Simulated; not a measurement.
# O6Rb2Mo, a composed functional: a self-consistent calculation at fixed positions

Program: an electronic-structure code (development build), plane waves with its own PAW datasets. The cell is a known structure type with other elements put in, at an estimated volume. It was generated, and needn't be a real material.

## Input

Lengths are in Å, energies in eV and positions fractional. Keys for the starting density, mixing and convergence are left out.

```yaml
crystal:
  lattice:
    - [0.0, 4.30309712, 0.0]
    - [4.30309712, 0.0, 0.0]
    - [2.15154806, 2.15154806, -8.41361212]
  atoms:
    - { symbol: O, position: [0.31, 0.31, 0.88] }
    - { symbol: O, position: [0.69, 0.19, 0.12] }
    - { symbol: O, position: [0.81, 0.81, 0.88] }
    - { symbol: O, position: [0.19, 0.69, 0.12] }
    - { symbol: O, position: [0.75, 0.25, 0.5] }
    - { symbol: O, position: [0.25, 0.75, 0.5] }
    - { symbol: Rb, position: [0.174, 0.174, 0.652] }
    - { symbol: Rb, position: [0.826, 0.826, 0.348] }
    - { symbol: Mo, position: [0.5, 0.5, 0.0] }
kpoints:
  mp_grid: { grid: [4, 4, 2], shift: [0.0, 0.0, 0.5] }
magnetization:
  spin_polarized: false
scf:
  occupations: { method: fermi_dirac }
  lower_state_search: "off"
hamiltonian:
  pseudopotentials: { kind: paw }
  xc:
    exchange: { pbe: { weight: 1.0, kappa: 0.573, mu: 0.2785 } }
    correlation: pbe
basis:
  ecutwfc: 420
```

## Result

- Free energy: -14982.6713 eV per cell, -1664.7413 eV per atom (its zero depends on the PAW datasets)
- Energy extrapolated to zero smearing: -14982.4079 eV per cell
- Valence electrons: 68
- k-points at the start of the run: 10
- Spin: not polarised

Electrons near each atom are the smooth valence density's integral over a sphere (radii in Å: O 0.95, Rb 1.40, Mo 1.40). The spheres may overlap, only waves up to 11 Å⁻¹ are summed, and the values aren't ionic charges.

| Atom | Electrons |
|---|---|
| O 1 | 5.58 |
| O 2 | 5.58 |
| O 3 | 5.58 |
| O 4 | 5.58 |
| O 5 | 5.30 |
| O 6 | 5.30 |
| Rb 7 | 7.61 |
| Rb 8 | 7.61 |
| Mo 9 | 13.80 |

Long-wave Fourier components of the smooth valence density, as its integral over the cell times exp(-iG·r), in electrons:

| h k l | d, Å | Re | Im |
|---|---|---|---|
| 0 0 1 | 8.414 | 8.76 | 0.00 |
| 0 0 2 | 4.207 | 17.5 | 0.00 |
| 0 1 0 | 4.169 | -4.29 | 0.00 |
| 0 1 1 | 4.169 | -4.29 | 0.00 |
| 1 0 0 | 4.169 | -4.29 | 0.00 |
| 1 0 1 | 4.169 | -4.29 | 0.00 |
| 0 1 2 | 3.414 | -18.1 | 0.00 |
| 1 0 2 | 3.414 | -18.1 | 0.00 |
| 0 1 -1 | 3.414 | -18.1 | 0.00 |
| 1 0 -1 | 3.414 | -18.1 | 0.00 |
| 1 1 1 | 3.043 | 7.30 | 0.00 |
| 1 -1 0 | 3.043 | 7.30 | 0.00 |
| 1 1 2 | 2.861 | 11.1 | -11.8 |
| 1 1 0 | 2.861 | 11.1 | 11.8 |

This state isn't known to be the ground state.
